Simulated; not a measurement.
# P4Si2Mg2, PBE: a self-consistent calculation at fixed positions

Program: an electronic-structure code (development build), plane waves with its own PAW datasets. The cell is strained, with displaced atoms. It was generated, and needn't be a real material.

## Input

Lengths are in Å, energies in eV and positions fractional. Keys for the starting density, mixing and convergence are left out.

```yaml
crystal:
  lattice:
    - [0.169855, 5.90935, 0.037785]
    - [5.80988, 0.169855, -0.036648]
    - [3.022165, 3.006304, -5.11096]
  atoms:
    - { symbol: P, position: [0.682141, 0.172617, 0.2349] }
    - { symbol: P, position: [0.836386, 0.86076, 0.770341] }
    - { symbol: P, position: [0.071371, 0.594709, 0.243063] }
    - { symbol: P, position: [0.356387, 0.361435, 0.72037] }
    - { symbol: Si, position: [0.049568, 0.998604, 0.972708] }
    - { symbol: Si, position: [0.729414, 0.249517, 0.519083] }
    - { symbol: Mg, position: [0.288067, 0.751522, 0.494143] }
    - { symbol: Mg, position: [0.488237, 0.482416, 0.004761] }
kpoints:
  mp_grid: { grid: [4, 4, 4], shift: [0.5, 0.0, 0.0] }
magnetization:
  spin_polarized: false
scf:
  occupations: { method: fermi_dirac }
  lower_state_search: "off"
hamiltonian:
  pseudopotentials: { kind: paw }
  xc: pbe
basis:
  ecutwfc: 420
```

## Result

- Free energy: -8143.3223 eV per cell, -1017.9153 eV per atom (its zero depends on the PAW datasets)
- Energy extrapolated to zero smearing: -8143.3209 eV per cell
- Valence electrons: 48
- k-points at the start of the run: 32
- Spin: not polarised

Electrons near each atom are the smooth valence density's integral over a sphere (radii in Å: P 1.39, Si 1.40, Mg 1.40). The spheres may overlap, only waves up to 11 Å⁻¹ are summed, and the values aren't ionic charges.

| Atom | Electrons |
|---|---|
| P 1 | 4.57 |
| P 2 | 4.47 |
| P 3 | 4.70 |
| P 4 | 4.85 |
| Si 5 | 3.35 |
| Si 6 | 3.62 |
| Mg 7 | 9.07 |
| Mg 8 | 9.16 |

Long-wave Fourier components of the smooth valence density, as its integral over the cell times exp(-iG·r), in electrons:

| h k l | d, Å | Re | Im |
|---|---|---|---|
| 1 0 0 | 5.141 | -7.07 | -5.19 |
| 0 0 1 | 5.111 | 0.27 | -0.01 |
| 1 0 1 | 5.081 | -2.29 | 4.25 |
| 0 1 1 | 5.075 | -6.03 | -4.33 |
| 0 1 0 | 5.018 | -7.22 | 3.99 |
| 1 1 1 | 4.263 | -0.56 | 0.82 |
| 1 -1 0 | 4.022 | 0.12 | 1.03 |
| 1 1 0 | 3.274 | 15.9 | 7.33 |
| 1 1 2 | 3.274 | 18.6 | -8.25 |
| 1 -1 -1 | 3.189 | 16.6 | -10.4 |
| 1 -1 1 | 3.133 | 15.6 | 5.96 |
| 1 0 -1 | 2.968 | -4.51 | 6.32 |
| 0 1 2 | 2.955 | -7.23 | 7.37 |
| 2 0 1 | 2.951 | 9.08 | -3.96 |

This state isn't known to be the ground state.
